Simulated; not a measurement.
# Sr2Co2Ga4, a composed functional: a self-consistent calculation at fixed positions

Program: an electronic-structure code (development build), plane waves with its own PAW datasets. The cell is a known structure type with other elements put in, at an estimated volume. It was generated, and needn't be a real material.

## Input

Lengths are in Å, energies in eV and positions fractional. Keys for the starting density, mixing and convergence are left out.

```yaml
crystal:
  lattice:
    - [4.401747, 0.0, 0.0]
    - [0.0, 8.602321, 0.0]
    - [-0.033016, 0.0, 4.398734]
  atoms:
    - { symbol: Sr, position: [0.75, 0.1976, 0.75] }
    - { symbol: Sr, position: [0.25, 0.8024, 0.25] }
    - { symbol: Co, position: [0.75, 0.5938, 0.75] }
    - { symbol: Co, position: [0.25, 0.4062, 0.25] }
    - { symbol: Ga, position: [0.75, 0.849, 0.75] }
    - { symbol: Ga, position: [0.25, 0.151, 0.25] }
    - { symbol: Ga, position: [0.75, 0.5, 0.25] }
    - { symbol: Ga, position: [0.25, 0.5, 0.75] }
kpoints:
  mp_grid: { grid: [3, 1, 3], shift: [0, 0, 0] }
magnetization:
  spin_polarized: false
scf:
  occupations: { method: cold, width: 0.0119 }
hamiltonian:
  pseudopotentials: { kind: paw }
  xc: { exchange: pbe, correlation: pbe, exx: { coeff: 0.297 } }
basis:
  ecutwfc: 420
```

## Result

The hybrid ran on the mesh above. Its free energy and density were then corrected to a 4×2×4 mesh, by adding the change that a PBE run showed between the two meshes.

- Free energy: -32475.3855 eV per cell, -4059.4232 eV per atom (its zero depends on the PAW datasets)
- Valence electrons: 106
- k-points at the start of the run: 5
- Spin: not polarised

Electrons near each atom are the smooth valence density's integral over a sphere (radii in Å: Sr 1.40, Co 1.39, Ga 1.40). The spheres may overlap, only waves up to 11 Å⁻¹ are summed, and the values aren't ionic charges.

| Atom | Electrons |
|---|---|
| Sr 1 | 8.09 |
| Sr 2 | 8.09 |
| Co 3 | 17.06 |
| Co 4 | 17.06 |
| Ga 5 | 12.04 |
| Ga 6 | 12.04 |
| Ga 7 | 12.27 |
| Ga 8 | 12.27 |

Long-wave Fourier components of the smooth valence density, as its integral over the cell times exp(-iG·r), in electrons:

| h k l | d, Å | Re | Im |
|---|---|---|---|
| 0 1 0 | 8.602 | -31.8 | 0.00 |
| 0 2 0 | 4.301 | 15.5 | 0.00 |
| 1 1 0 | 3.918 | -21.2 | 0.00 |
| 1 -1 0 | 3.918 | 21.2 | 0.00 |
| 0 1 1 | 3.916 | -21.2 | 0.00 |
| 0 1 -1 | 3.916 | 21.2 | 0.00 |
| 1 0 -1 | 3.123 | 35.6 | 0.00 |
| 1 0 1 | 3.100 | -35.4 | 0.00 |
| 1 2 0 | 3.076 | 12.2 | 0.00 |
| 1 -2 0 | 3.076 | -12.2 | 0.00 |
| 0 2 1 | 3.075 | 12.2 | 0.00 |
| 0 2 -1 | 3.075 | -12.2 | 0.00 |
| 1 1 -1 | 2.936 | 10.4 | 0.00 |
| 1 -1 -1 | 2.936 | 10.4 | 0.00 |

This state isn't known to be the ground state.
